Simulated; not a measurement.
# NiLuAg2, r2SCAN +U with spin-orbit coupling: a self-consistent calculation at fixed positions

Program: an electronic-structure code (development build), plane waves with its own PAW datasets. The cell is a known structure type with other elements put in, then strained and with its atoms displaced. It was generated, and needn't be a real material.

## Input

Lengths are in Å, energies in eV and positions fractional. Keys for the starting density, mixing and convergence are left out.

```yaml
crystal:
  lattice:
    - [0.141429, 3.191063, 3.312611]
    - [3.323926, 0.077258, 3.376783]
    - [3.298062, 3.22937, 0.103122]
  atoms:
    - { symbol: Ni, position: [0.933903, 0.032522, 0.996265], spin: 2, spin_axis: [0.71433, 0.69945, 0.02234] }
    - { symbol: Lu, position: [0.483569, 0.524467, 0.501552] }
    - { symbol: Ag, position: [0.280581, 0.233021, 0.235838] }
    - { symbol: Ag, position: [0.751442, 0.841391, 0.702081] }
kpoints:
  mp_grid: { grid: [5, 5, 5], shift: [0.0, 0.0, 0.0] }
magnetization:
  noncollinear: true
  spin_orbit: true
scf:
  occupations: { method: cold, width: 0.1075 }
hamiltonian:
  pseudopotentials: { kind: paw_fr }
  xc: r2scan
  hubbard:
    projectors: all-electron-ortho-atomic
    sites: [{ species: Ni, l: d, u_eff: 2.26 }]
basis:
  ecutwfc: 500
```

## Result

- Free energy: -35753.6015 eV per cell, -8938.4004 eV per atom (its zero depends on the PAW datasets)
- Energy extrapolated to zero smearing: -35753.6017 eV per cell
- Valence electrons: 81
- k-points at the start of the run: 125
- Spin: spinor wavefunctions
- Total spin moment of the cell: about (0.6, 0.6, 0.0) μB

Electrons near each atom are the smooth valence density's integral over a sphere (radii in Å: Ni 1.38, Lu 1.40, Ag 1.40). The spheres may overlap, only waves up to 11 Å⁻¹ are summed, and the values aren't ionic charges. The spin moments are the program's own, under a smooth weight round each atom that overlaps its neighbours', so an atom can show some of a neighbour's spin and they needn't add up to the total.

| Atom | Electrons | Spin moment (x, y, z), μB |
|---|---|---|
| Ni 1 | 17.51 | 0.65, 0.63, 0.02 |
| Lu 2 | 23.07 | -0.01, -0.01, 0.00 |
| Ag 3 | 18.38 | 0.00, 0.00, 0.00 |
| Ag 4 | 18.39 | 0.00, 0.00, 0.00 |

Eigenvalues of the Hubbard occupation matrices (spin and orbital together):

- Ni 1 3d: 0.13 0.91 0.94 0.96 0.96 0.96 0.97 0.97 0.97 0.99

Long-wave Fourier components of the smooth valence density, as its integral over the cell times exp(-iG·r), in electrons:

| h k l | d, Å | Re | Im |
|---|---|---|---|
| 1 1 1 | 3.857 | -8.92 | 5.28 |
| 0 1 0 | 3.734 | 5.03 | -2.33 |
| 0 0 1 | 3.700 | -7.25 | -0.06 |
| 1 0 0 | 3.640 | -7.95 | 4.29 |
| 1 1 0 | 3.290 | 7.32 | 10.6 |
| 0 1 1 | 3.236 | 5.67 | -4.45 |
| 1 0 1 | 3.170 | 4.65 | 5.18 |
| 1 2 1 | 2.368 | 43.0 | -9.32 |
| 1 1 2 | 2.306 | 45.4 | 3.09 |
| 2 1 1 | 2.295 | 42.7 | 3.01 |
| 0 1 -1 | 2.271 | 41.2 | -11.9 |
| 1 0 -1 | 2.250 | 42.9 | 0.33 |
| 1 -1 0 | 2.225 | 39.7 | 12.4 |
| 2 2 1 | 2.015 | 2.72 | 3.03 |

This state isn't known to be the ground state.
